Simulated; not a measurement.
# HRbSnCa, PBEsol: a self-consistent calculation at fixed positions

Program: an electronic-structure code (development build), plane waves with its own PAW datasets. The cell is a known structure type with other elements put in, then strained and with its atoms displaced. It was generated, and needn't be a real material.

## Input

Lengths are in Å, energies in eV and positions fractional. Keys for the starting density, mixing and convergence are left out.

```yaml
crystal:
  lattice:
    - [2.362839, 4.083556, 0.005036]
    - [-2.369811, 4.087581, 0.002459]
    - [0.002919, 0.004902, 5.349414]
  atoms:
    - { symbol: H, position: [0.650223, 0.683798, 0.937413] }
    - { symbol: Rb, position: [0.364763, 0.334983, 0.446922] }
    - { symbol: Sn, position: [0.692481, 0.617146, 0.595396] }
    - { symbol: Ca, position: [0.067187, 0.945887, 0.989936] }
kpoints:
  mp_grid: { grid: [5, 5, 4], shift: [0.0, 0.0, 0.0] }
magnetization:
  spin_polarized: false
scf:
  occupations: { method: fermi_dirac, width: 0.0158 }
  lower_state_search: "off"
hamiltonian:
  pseudopotentials: { kind: paw }
  xc: pbesol
basis:
  ecutwfc: 420
```

## Result

- Free energy: -10973.4449 eV per cell, -2743.3612 eV per atom (its zero depends on the PAW datasets)
- Energy extrapolated to zero smearing: -10973.4436 eV per cell
- Valence electrons: 34
- k-points at the start of the run: 51
- Spin: not polarised

Electrons near each atom are the smooth valence density's integral over a sphere (radii in Å: H 0.66, Rb 1.40, Sn 1.40, Ca 1.40). The spheres may overlap, only waves up to 11 Å⁻¹ are summed, and the values aren't ionic charges.

| Atom | Electrons |
|---|---|
| H 1 | 0.60 |
| Rb 2 | 7.69 |
| Sn 3 | 12.49 |
| Ca 4 | 8.37 |

Long-wave Fourier components of the smooth valence density, as its integral over the cell times exp(-iG·r), in electrons:

| h k l | d, Å | Re | Im |
|---|---|---|---|
| 0 0 1 | 5.349 | -7.39 | 5.32 |
| 0 1 0 | 4.098 | -4.27 | 5.09 |
| 1 0 0 | 4.092 | -1.54 | 3.19 |
| 1 1 0 | 4.086 | 0.97 | -5.51 |
| 0 1 -1 | 3.253 | 17.7 | 4.08 |
| 0 1 1 | 3.253 | 7.89 | -1.10 |
| 1 0 1 | 3.253 | 4.59 | -5.85 |
| 1 1 1 | 3.250 | 15.8 | 0.61 |
| 1 0 -1 | 3.247 | 16.1 | -4.89 |
| 1 1 -1 | 3.244 | 3.26 | 2.52 |
| 0 0 2 | 2.675 | 10.9 | -3.51 |
| 1 -1 0 | 2.366 | 12.1 | -6.38 |
| 1 2 0 | 2.362 | 13.3 | 3.30 |
| 2 1 0 | 2.359 | 13.3 | -3.28 |

This state isn't known to be the ground state.
